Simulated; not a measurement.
# TmGe3, a composed functional: a self-consistent calculation at fixed positions

Program: an electronic-structure code (development build), plane waves with its own PAW datasets. The cell is a known structure type with other elements put in, at an estimated volume. It was generated, and needn't be a real material.

## Input

Lengths are in Å, energies in eV and positions fractional. Keys for the starting density, mixing and convergence are left out.

```yaml
crystal:
  lattice:
    - [4.253789, 0.0, 0.0]
    - [0.0, 4.253789, 0.0]
    - [0.0, 0.0, 4.253789]
  atoms:
    - { symbol: Tm, position: [0.0, 0.0, 0.0] }
    - { symbol: Ge, position: [0.0, 0.5, 0.5] }
    - { symbol: Ge, position: [0.5, 0.0, 0.5] }
    - { symbol: Ge, position: [0.5, 0.5, 0.0] }
kpoints:
  mp_grid: { grid: [4, 4, 4], shift: [0.0, 0.0, 0.0] }
magnetization:
  spin_polarized: false
scf:
  occupations: { method: fermi_dirac, width: 0.089 }
  lower_state_search: "off"
hamiltonian:
  pseudopotentials: { kind: paw }
  xc:
    exchange: { pbe: { weight: 1.0, kappa: 0.543, mu: 0.1309 } }
    correlation: lyp
basis:
  ecutwfc: 420
```

## Result

- Free energy: -25527.3613 eV per cell, -6381.8403 eV per atom (its zero depends on the PAW datasets)
- Energy extrapolated to zero smearing: -25527.2531 eV per cell
- Valence electrons: 65
- k-points at the start of the run: 10
- Spin: not polarised

Electrons near each atom are the smooth valence density's integral over a sphere (radii in Å: Tm 1.40, Ge 1.40). The spheres may overlap, only waves up to 11 Å⁻¹ are summed, and the values aren't ionic charges.

| Atom | Electrons |
|---|---|
| Tm 1 | 20.95 |
| Ge 2 | 12.76 |
| Ge 3 | 12.76 |
| Ge 4 | 12.76 |

Long-wave Fourier components of the smooth valence density, as the integral over the cell of the density times exp(-iG·r), in electrons:

| h k l | d, Å | Re | Im |
|---|---|---|---|
| 0 0 1 | 4.254 | 7.23 | 0.00 |
| 0 1 0 | 4.254 | 7.23 | 0.00 |
| 1 0 0 | 4.254 | 7.23 | 0.00 |
| 0 1 1 | 3.008 | 6.08 | 0.00 |
| 0 1 -1 | 3.008 | 6.08 | 0.00 |
| 1 0 1 | 3.008 | 6.08 | 0.00 |
| 1 0 -1 | 3.008 | 6.08 | 0.00 |
| 1 1 0 | 3.008 | 6.08 | 0.00 |
| 1 -1 0 | 3.008 | 6.08 | 0.00 |
| 1 1 1 | 2.456 | 39.3 | 0.00 |
| 1 1 -1 | 2.456 | 39.3 | 0.00 |
| 1 -1 1 | 2.456 | 39.3 | 0.00 |
| 1 -1 -1 | 2.456 | 39.3 | 0.00 |
| 0 0 2 | 2.127 | 35.2 | 0.00 |

This state isn't known to be the ground state. Spin polarisation was switched off, and a magnetic state may lie much lower.
